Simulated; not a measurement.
# Ag7Fe3Te6S8Ga4, r2SCAN: a self-consistent calculation at fixed positions

Program: an electronic-structure code (development build), plane waves with its own PAW datasets. The cell is a stack of two films. It was generated, and needn't be a real material.

## Input

Lengths are in Å, energies in eV and positions fractional. Keys for the starting density, mixing and convergence are left out.

```yaml
crystal:
  lattice:
    - [7.098492, 0.035312, -0.034639]
    - [3.463435, -6.07872, 0.05862]
    - [-0.080091, -0.190859, 14.876711]
  atoms:
    - { symbol: Ag, position: [0.354688, 0.792795, 0.283977] }
    - { symbol: Fe, position: [0.881676, 0.269635, 0.059459], spin: 4.0 }
    - { symbol: Fe, position: [0.904535, 0.752812, 0.053057], spin: -4.0 }
    - { symbol: Fe, position: [0.386418, 0.28468, 0.055581], spin: 4.0 }
    - { symbol: Te, position: [0.067251, 0.925312, 0.171068] }
    - { symbol: Te, position: [0.577085, 0.933406, 0.167163] }
    - { symbol: Te, position: [0.552719, 0.419489, 0.176453] }
    - { symbol: Te, position: [0.701689, 0.601153, 0.400739] }
    - { symbol: Te, position: [0.235368, 0.073194, 0.402828] }
    - { symbol: Te, position: [0.225999, 0.584376, 0.393153] }
    - { symbol: Ag, position: [0.723477, 0.085848, 0.404639] }
    - { symbol: Ag, position: [0.077543, 0.437488, 0.167435] }
    - { symbol: S, position: [0.389046, 0.540324, 0.70691] }
    - { symbol: S, position: [0.136811, 0.0416, 0.95106] }
    - { symbol: S, position: [0.23759, 0.689651, 0.525435] }
    - { symbol: S, position: [0.000529, 0.180623, 0.781801] }
    - { symbol: Ga, position: [0.074365, 0.601629, 0.627706] }
    - { symbol: Ga, position: [0.825102, 0.116504, 0.880979] }
    - { symbol: Ga, position: [0.769767, 0.222149, 0.69153] }
    - { symbol: Ga, position: [0.504093, 0.734557, 0.934675] }
    - { symbol: S, position: [0.003188, 0.266666, 0.601252] }
    - { symbol: S, position: [0.727089, 0.76875, 0.851484] }
    - { symbol: S, position: [0.682855, 0.891718, 0.65423] }
    - { symbol: S, position: [0.441596, 0.396016, 0.916909] }
    - { symbol: Ag, position: [0.650046, 0.362269, 0.505223] }
    - { symbol: Ag, position: [0.414196, 0.860972, 0.769085] }
    - { symbol: Ag, position: [0.4077, 0.979987, 0.544979] }
    - { symbol: Ag, position: [0.175412, 0.46648, 0.806886] }
kpoints:
  mp_grid: { grid: [3, 3, 2], shift: [0.5, 0.0, 0.5] }
magnetization:
  spin_polarized: true
scf:
  occupations: { method: fermi_dirac }
hamiltonian:
  pseudopotentials: { kind: paw }
  xc: r2scan
basis:
  ecutwfc: 500
```

## Result

- Free energy: -131050.2467 eV per cell, -4680.3660 eV per atom (its zero depends on the PAW datasets)
- Energy extrapolated to zero smearing: -131050.0121 eV per cell
- Valence electrons: 377
- k-points at the start of the run: 9
- Spin: collinear

Electrons near each atom are the smooth valence density's integral over a sphere (radii in Å: Ag 1.40, Fe 1.40, Te 1.40, S 1.32, Ga 1.40). The spheres may overlap, only waves up to 11 Å⁻¹ are summed, and the values aren't ionic charges. The spin moments are the program's own, from other spheres that don't overlap.

| Atom | Electrons | Spin moment, μB |
|---|---|---|
| Ag 1 | 18.52 | -0.01 |
| Fe 2 | 15.18 | 3.01 |
| Fe 3 | 15.02 | -3.22 |
| Fe 4 | 15.32 | 3.07 |
| Te 5 | 14.24 | -0.02 |
| Te 6 | 14.10 | -0.02 |
| Te 7 | 14.11 | 0.00 |
| Te 8 | 14.15 | -0.01 |
| Te 9 | 14.28 | 0.00 |
| Te 10 | 14.35 | -0.01 |
| Ag 11 | 18.01 | 0.00 |
| Ag 12 | 18.04 | 0.00 |
| S 13 | 5.44 | 0.01 |
| S 14 | 5.41 | 0.00 |
| S 15 | 5.73 | 0.00 |
| S 16 | 5.72 | 0.00 |
| Ga 17 | 12.08 | 0.00 |
| Ga 18 | 12.26 | -0.02 |
| Ga 19 | 12.39 | 0.00 |
| Ga 20 | 12.11 | -0.03 |
| S 21 | 5.33 | 0.00 |
| S 22 | 5.44 | -0.02 |
| S 23 | 5.28 | 0.00 |
| S 24 | 5.41 | 0.00 |
| Ag 25 | 18.34 | 0.00 |
| Ag 26 | 18.17 | 0.00 |
| Ag 27 | 18.29 | -0.01 |
| Ag 28 | 18.12 | 0.01 |

Long-wave Fourier components of the smooth valence density, as its integral over the cell times exp(-iG·r), in electrons:

| h k l | d, Å | Re | Im |
|---|---|---|---|
| 0 0 1 | 14.873 | -1.60 | -23.8 |
| 0 0 2 | 7.436 | 7.07 | -9.12 |
| 1 0 0 | 6.184 | -23.3 | -11.8 |
| 0 1 0 | 6.094 | 1.59 | -0.77 |
| 1 1 0 | 6.083 | 16.6 | -7.91 |
| 1 0 -1 | 5.754 | 27.3 | 0.82 |
| 0 1 1 | 5.690 | 1.30 | -6.94 |
| 1 0 1 | 5.667 | 22.6 | 6.46 |
| 1 1 1 | 5.639 | -12.2 | 6.97 |
| 1 1 -1 | 5.622 | -14.5 | 20.3 |
| 0 1 -1 | 5.590 | -12.9 | -4.21 |
| 0 0 3 | 4.957 | -38.8 | -49.1 |
| 1 0 -2 | 4.806 | -10.2 | 53.5 |
| 0 1 2 | 4.773 | -15.8 | -18.1 |

This state isn't known to be the ground state.
